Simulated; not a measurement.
# Bi3O10V2Na, PBE: a self-consistent calculation at fixed positions

Program: an electronic-structure code (development build), plane waves with its own PAW datasets. The cell is disordered. It was generated, and needn't be a real material.

## Input

Lengths are in Å, energies in eV and positions fractional. Keys for the starting density, mixing and convergence are left out.

```yaml
crystal:
  lattice:
    - [6.283954, 0.569597, 0.231647]
    - [1.019897, 6.385184, 0.26223]
    - [0.819617, -0.398047, 6.779822]
  atoms:
    - { symbol: Bi, position: [0.927603, 0.788078, 0.365851] }
    - { symbol: O, position: [0.346613, 0.071496, 0.422117] }
    - { symbol: Bi, position: [0.558297, 0.691671, 0.146761] }
    - { symbol: O, position: [0.151826, 0.648659, 0.839515] }
    - { symbol: O, position: [0.011241, 0.478775, 0.600856] }
    - { symbol: V, position: [0.616538, 0.192665, 0.150065] }
    - { symbol: O, position: [0.175394, 0.41008, 0.323976] }
    - { symbol: O, position: [0.826171, 0.218937, 0.64579] }
    - { symbol: O, position: [0.889618, 0.840087, 0.998853] }
    - { symbol: Na, position: [0.150837, 0.096754, 0.078426] }
    - { symbol: O, position: [0.011194, 0.522873, 0.072641] }
    - { symbol: O, position: [0.297604, 0.785832, 0.477363] }
    - { symbol: V, position: [0.594331, 0.943082, 0.750582] }
    - { symbol: Bi, position: [0.433864, 0.401547, 0.58065] }
    - { symbol: O, position: [0.172693, 0.149811, 0.687773] }
    - { symbol: O, position: [0.710987, 0.528493, 0.758617] }
kpoints:
  mp_grid: { grid: [3, 3, 3], shift: [0.0, 0.0, 0.5] }
magnetization:
  spin_polarized: false
scf:
  occupations: { method: fermi_dirac }
  lower_state_search: "off"
hamiltonian:
  pseudopotentials: { kind: paw }
  xc: pbe
basis:
  ecutwfc: 420
```

## Result

- Free energy: -50139.1464 eV per cell, -3133.6966 eV per atom (its zero depends on the PAW datasets)
- Energy extrapolated to zero smearing: -50138.7984 eV per cell
- Valence electrons: 140
- k-points at the start of the run: 14
- Spin: not polarised

Electrons near each atom are the smooth valence density's integral over a sphere (radii in Å: Bi 1.40, O 0.95, V 1.40, Na 1.40). The spheres may overlap, only waves up to 11 Å⁻¹ are summed, and the values aren't ionic charges.

| Atom | Electrons |
|---|---|
| Bi 1 | 12.57 |
| O 2 | 5.28 |
| Bi 3 | 12.64 |
| O 4 | 5.23 |
| O 5 | 5.24 |
| V 6 | 11.50 |
| O 7 | 5.33 |
| O 8 | 5.26 |
| O 9 | 5.36 |
| Na 10 | 8.23 |
| O 11 | 5.27 |
| O 12 | 5.37 |
| V 13 | 11.43 |
| Bi 14 | 12.52 |
| O 15 | 5.24 |
| O 16 | 5.31 |

Long-wave Fourier components of the smooth valence density, as the integral over the cell of the density times exp(-iG·r), in electrons:

| h k l | d, Å | Re | Im |
|---|---|---|---|
| 0 0 1 | 6.758 | -7.09 | -2.59 |
| 0 1 0 | 6.266 | -1.36 | 5.57 |
| 1 0 0 | 6.044 | -4.51 | 0.88 |
| 1 1 0 | 5.022 | -14.1 | 11.1 |
| 1 0 1 | 4.898 | 0.11 | 10.5 |
| 0 1 -1 | 4.682 | -0.46 | 8.82 |
| 0 1 1 | 4.512 | 13.4 | 3.49 |
| 1 1 1 | 4.237 | 2.50 | -7.15 |
| 1 0 -1 | 4.194 | 4.52 | 14.6 |
| 1 -1 0 | 3.891 | 3.03 | -3.65 |
| 1 1 -1 | 3.853 | -6.28 | -6.18 |
| 1 -1 1 | 3.567 | -6.51 | -4.19 |
| 0 0 2 | 3.379 | -4.54 | -23.3 |
| 1 -1 -1 | 3.206 | 7.25 | 9.74 |

This state isn't known to be the ground state.
